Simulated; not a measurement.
# Sb4V2, a composed functional: a self-consistent calculation at fixed positions

Program: an electronic-structure code (development build), plane waves with its own PAW datasets. The cell is a slab in vacuum. It was generated, and needn't be a real material.

## Input

Lengths are in Å, energies in eV and positions fractional. Keys for the starting density, mixing and convergence are left out.

```yaml
crystal:
  lattice:
    - [5.37104, 0.0, 0.0]
    - [-2.460833, 4.583236, 0.0]
    - [0.0, 0.0, 20.22079937]
  atoms:
    - { symbol: Sb, position: [0.958743, 0.439552, 0.57964075] }
    - { symbol: Sb, position: [0.765298, 0.566091, 0.42035925] }
    - { symbol: Sb, position: [0.467506, 0.93694, 0.49065422] }
    - { symbol: Sb, position: [0.121022, 0.28472, 0.42619123] }
    - { symbol: V, position: [0.946133, 0.911687, 0.53657609] }
    - { symbol: V, position: [0.463496, 0.467008, 0.5389362] }
kpoints:
  mp_grid: { grid: [4, 4, 1], shift: [0.0, 0.5, 0.0] }
magnetization:
  spin_polarized: false
scf:
  occupations: { method: fermi_dirac, width: 0.049 }
  lower_state_search: "off"
hamiltonian:
  pseudopotentials: { kind: paw }
  xc: { exchange: { slater: 0.84, rpw86: 0.16 }, correlation: pbesol }
efield:
  axis: 3
  dipole_correction: true
  amplitude: -0.036
basis:
  ecutwfc: 420
```

## Result

- Free energy: -31023.5811 eV per cell, -5170.5969 eV per atom (its zero depends on the PAW datasets)
- Energy extrapolated to zero smearing: -31023.5530 eV per cell
- Valence electrons: 86
- k-points at the start of the run: 8
- Spin: not polarised

Electrons near each atom are the smooth valence density's integral over a sphere (radii in Å: Sb 1.40, V 1.40). The spheres may overlap, only waves up to 11 Å⁻¹ are summed, and the values aren't ionic charges.

| Atom | Electrons |
|---|---|
| Sb 1 | 13.17 |
| Sb 2 | 13.09 |
| Sb 3 | 13.17 |
| Sb 4 | 13.10 |
| V 5 | 12.18 |
| V 6 | 12.20 |

Long-wave Fourier components of the smooth valence density, as its integral over the cell times exp(-iG·r), in electrons:

| h k l | d, Å | Re | Im |
|---|---|---|---|
| 0 0 1 | 20.221 | -78.9 | -1.43 |
| 0 0 2 | 10.110 | 59.8 | 1.65 |
| 0 0 3 | 6.740 | -35.0 | -0.03 |
| 0 0 4 | 5.055 | 11.1 | -3.26 |
| 1 0 0 | 4.732 | 9.15 | 5.39 |
| 1 0 1 | 4.608 | -6.56 | -2.83 |
| 1 0 -1 | 4.608 | -6.88 | -5.91 |
| 0 1 0 | 4.583 | -14.5 | -3.02 |
| 1 -1 0 | 4.534 | 7.51 | 0.52 |
| 0 1 1 | 4.470 | 10.2 | 1.92 |
| 0 1 -1 | 4.470 | 12.7 | 1.97 |
| 1 -1 1 | 4.424 | -8.13 | -5.05 |
| 1 -1 -1 | 4.424 | -6.30 | 3.69 |
| 1 0 2 | 4.286 | 0.20 | -0.90 |

This state isn't known to be the ground state.
